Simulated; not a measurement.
# TeClCu6, PBE: a self-consistent calculation at fixed positions

Program: an electronic-structure code (development build), plane waves with its own PAW datasets. The cell is a known structure type with other elements put in, then strained and with its atoms displaced. It was generated, and needn't be a real material.

## Input

Lengths are in Å, energies in eV and positions fractional. Keys for the starting density, mixing and convergence are left out.

```yaml
crystal:
  lattice:
    - [3.662972, 1.963866, 3.461796]
    - [-3.581313, 2.05342, 3.320242]
    - [0.118385, -4.114102, 3.450349]
  atoms:
    - { symbol: Te, position: [0.258676, 0.261922, 0.240426] }
    - { symbol: Cl, position: [0.569122, 0.572125, 0.573778] }
    - { symbol: Cu, position: [0.771222, 0.198345, 0.766889] }
    - { symbol: Cu, position: [0.775604, 0.760007, 0.193712] }
    - { symbol: Cu, position: [0.202466, 0.767248, 0.769698] }
    - { symbol: Cu, position: [0.972001, 0.466921, 0.976926] }
    - { symbol: Cu, position: [0.971114, 0.967034, 0.46859] }
    - { symbol: Cu, position: [0.465141, 0.983653, 0.96724] }
kpoints:
  mp_grid: { grid: [4, 4, 4], shift: [0.5, 0.5, 0.5] }
magnetization:
  spin_polarized: false
scf:
  occupations: { method: methfessel_paxton, width: 0.0483 }
  lower_state_search: "off"
hamiltonian:
  pseudopotentials: { kind: paw }
  xc: pbe
basis:
  ecutwfc: 420
```

## Result

- Free energy: -47805.1390 eV per cell, -5975.6424 eV per atom (its zero depends on the PAW datasets)
- Energy extrapolated to zero smearing: -47805.1390 eV per cell
- Valence electrons: 137
- k-points at the start of the run: 32
- Spin: not polarised

Electrons near each atom are the smooth valence density's integral over a sphere (radii in Å: Te 1.40, Cl 1.28, Cu 1.40). The spheres may overlap, only waves up to 11 Å⁻¹ are summed, and the values aren't ionic charges.

| Atom | Electrons |
|---|---|
| Te 1 | 14.25 |
| Cl 2 | 6.24 |
| Cu 3 | 18.66 |
| Cu 4 | 18.60 |
| Cu 5 | 18.59 |
| Cu 6 | 18.88 |
| Cu 7 | 18.70 |
| Cu 8 | 18.83 |

Long-wave Fourier components of the smooth valence density, as its integral over the cell times exp(-iG·r), in electrons:

| h k l | d, Å | Re | Im |
|---|---|---|---|
| 1 0 0 | 5.336 | 21.6 | 9.26 |
| 0 0 1 | 5.295 | 22.8 | 10.1 |
| 0 1 0 | 5.262 | 19.7 | 9.10 |
| 1 0 1 | 4.056 | -6.96 | -1.50 |
| 0 1 1 | 3.890 | -7.64 | 1.37 |
| 1 1 0 | 3.889 | -7.72 | 2.62 |
| 1 -1 0 | 3.619 | -13.2 | -2.26 |
| 0 1 -1 | 3.592 | -13.5 | -4.10 |
| 1 0 -1 | 3.518 | -12.8 | 0.28 |
| 1 1 1 | 3.408 | -43.8 | 36.2 |
| 1 -1 1 | 3.047 | -45.4 | -57.2 |
| 1 -1 -1 | 2.932 | -41.2 | 53.3 |
| 1 1 -1 | 2.917 | -46.3 | -54.7 |
| 2 0 0 | 2.668 | -5.92 | 14.3 |

This state isn't known to be the ground state.
